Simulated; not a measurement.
# Pd2Cu2S10Rb2, BLYP +U: a self-consistent calculation at fixed positions

Program: an electronic-structure code (development build), plane waves with its own PAW datasets. The cell is a known structure type with other elements put in, then strained and with its atoms displaced. It was generated, and needn't be a real material.

## Input

Lengths are in Å, energies in eV and positions fractional. Keys for the starting density, mixing and convergence are left out.

```yaml
crystal:
  lattice:
    - [5.873393, 0.017831, -0.061631]
    - [0.020722, 6.807142, -0.020189]
    - [-1.883212, -0.029867, 8.304309]
  atoms:
    - { symbol: Pd, position: [0.534489, 0.972723, 0.509982] }
    - { symbol: Pd, position: [0.521079, 0.505509, 0.529243] }
    - { symbol: Cu, position: [0.116818, 0.30108, 0.592348] }
    - { symbol: Cu, position: [0.863143, 0.754218, 0.394769] }
    - { symbol: S, position: [0.721874, 0.224518, 0.628258] }
    - { symbol: S, position: [0.264163, 0.749531, 0.391211] }
    - { symbol: S, position: [0.722261, 0.288929, 0.888657] }
    - { symbol: S, position: [0.320143, 0.696393, 0.130483] }
    - { symbol: S, position: [0.058269, 0.747078, 0.648466] }
    - { symbol: S, position: [0.945633, 0.222726, 0.334832] }
    - { symbol: S, position: [0.313578, 0.012384, 0.726666] }
    - { symbol: S, position: [0.712308, 0.514602, 0.333712] }
    - { symbol: S, position: [0.69553, 0.980202, 0.283363] }
    - { symbol: S, position: [0.31852, 0.488672, 0.703766] }
    - { symbol: Rb, position: [0.301676, 0.235792, 0.083571] }
    - { symbol: Rb, position: [0.730161, 0.765136, 0.948] }
kpoints:
  mp_grid: { grid: [3, 3, 2], shift: [0.0, 0.5, 0.0] }
magnetization:
  spin_polarized: false
scf:
  occupations: { method: fermi_dirac }
  lower_state_search: "off"
hamiltonian:
  pseudopotentials: { kind: paw }
  xc: blyp
  hubbard:
    projectors: all-electron-ortho-atomic
    sites:
      - { species: Cu, l: d, u: 2.59, j: 0.56 }
      - { species: Pd, l: d, u: 4.45, j: 0.72 }
basis:
  ecutwfc: 420
```

## Result

- Free energy: -42866.0718 eV per cell, -2679.1295 eV per atom (its zero depends on the PAW datasets)
- Energy extrapolated to zero smearing: -42866.0644 eV per cell
- Valence electrons: 152
- k-points at the start of the run: 10
- Spin: not polarised

Electrons near each atom are the smooth valence density's integral over a sphere (radii in Å: Pd 1.40, Cu 1.40, S 1.32, Rb 1.40). The spheres may overlap, only waves up to 11 Å⁻¹ are summed, and the values aren't ionic charges.

| Atom | Electrons |
|---|---|
| Pd 1 | 17.73 |
| Pd 2 | 17.93 |
| Cu 3 | 19.34 |
| Cu 4 | 19.92 |
| S 5 | 5.60 |
| S 6 | 5.46 |
| S 7 | 5.21 |
| S 8 | 5.19 |
| S 9 | 5.33 |
| S 10 | 5.35 |
| S 11 | 5.23 |
| S 12 | 5.88 |
| S 13 | 5.74 |
| S 14 | 6.07 |
| Rb 15 | 7.49 |
| Rb 16 | 7.49 |

Eigenvalues of the Hubbard occupation matrices (for one spin):

- Pd 1 4d: 0.73 0.96 0.97 0.98 0.99
- Pd 2 4d: 0.73 0.95 0.97 0.98 0.98
- Cu 3 3d: 0.95 0.95 0.97 0.99 0.99
- Cu 4 3d: 0.94 0.96 0.98 0.98 0.98

Long-wave Fourier components of the smooth valence density, as its integral over the cell times exp(-iG·r), in electrons:

| h k l | d, Å | Re | Im |
|---|---|---|---|
| 0 0 1 | 8.284 | -60.7 | 1.79 |
| 0 1 0 | 6.807 | -5.45 | 4.59 |
| 1 0 0 | 5.714 | -11.6 | 7.88 |
| 1 0 -1 | 5.313 | -11.3 | -1.63 |
| 0 1 -1 | 5.274 | -15.5 | 1.39 |
| 0 1 1 | 5.244 | 24.5 | -9.32 |
| 1 1 0 | 4.386 | -21.2 | 2.71 |
| 1 -1 0 | 4.367 | 16.1 | 9.26 |
| 1 0 1 | 4.265 | 17.6 | -8.25 |
| 1 1 -1 | 4.205 | 4.66 | -2.41 |
| 1 -1 -1 | 4.172 | 0.76 | -3.75 |
| 0 0 2 | 4.142 | 31.0 | -6.27 |
| 1 0 -2 | 3.797 | 18.9 | -2.01 |
| 1 1 1 | 3.615 | 16.2 | 1.90 |

This state isn't known to be the ground state.
